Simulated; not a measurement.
# BiCm, r2SCAN: a self-consistent calculation at fixed positions

Program: an electronic-structure code (development build), plane waves with its own PAW datasets. The cell is strained, with displaced atoms. It was generated, and needn't be a real material.

## Input

Lengths are in Å, energies in eV and positions fractional. Keys for the starting density, mixing and convergence are left out.

```yaml
crystal:
  lattice:
    - [-0.111264, 3.11765, 3.228799]
    - [2.936106, -0.038181, 3.155717]
    - [3.03818, 3.146641, -0.140255]
  atoms:
    - { symbol: Bi, position: [0.017019, 0.974471, 0.992158] }
    - { symbol: Cm, position: [0.475609, 0.521198, 0.490345] }
kpoints:
  mp_grid: { grid: [5, 5, 5], shift: [0.5, 0.5, 0.0] }
magnetization:
  spin_polarized: false
scf:
  occupations: { method: fermi_dirac, width: 0.0222 }
  lower_state_search: standard
hamiltonian:
  pseudopotentials: { kind: paw }
  xc: r2scan
basis:
  ecutwfc: 500
```

## Result

- Free energy: -28606.4484 eV per cell, -14303.2242 eV per atom (its zero depends on the PAW datasets)
- Energy extrapolated to zero smearing: -28606.4466 eV per cell
- Valence electrons: 33
- k-points at the start of the run: 63
- Spin: not polarised

Electrons near each atom are the smooth valence density's integral over a sphere (radii in Å: Bi 1.40, Cm 1.40). The spheres may overlap, only waves up to 11 Å⁻¹ are summed, and the values aren't ionic charges.

| Atom | Electrons |
|---|---|
| Bi 1 | 13.13 |
| Cm 2 | 15.47 |

Long-wave Fourier components of the smooth valence density, as its integral over the cell times exp(-iG·r), in electrons:

| h k l | d, Å | Re | Im |
|---|---|---|---|
| 0 0 1 | 3.737 | -1.87 | -0.22 |
| 1 0 0 | 3.695 | -1.76 | -2.81 |
| 0 1 0 | 3.580 | -1.84 | 3.02 |
| 1 1 1 | 3.524 | -1.82 | 0.06 |
| 1 1 0 | 3.256 | 19.1 | 0.67 |
| 1 0 1 | 3.151 | 18.2 | 1.66 |
| 0 1 1 | 3.038 | 17.5 | 0.97 |
| 1 0 -1 | 2.300 | 12.4 | -0.20 |
| 0 1 -1 | 2.288 | 12.2 | -0.74 |
| 2 1 1 | 2.241 | 11.8 | 1.54 |
| 1 -1 0 | 2.191 | 11.1 | 0.49 |
| 1 1 2 | 2.182 | 11.3 | 1.67 |
| 1 2 1 | 2.150 | 11.0 | 0.95 |
| 1 1 -1 | 1.995 | -1.30 | 0.24 |

This state isn't known to be the ground state.
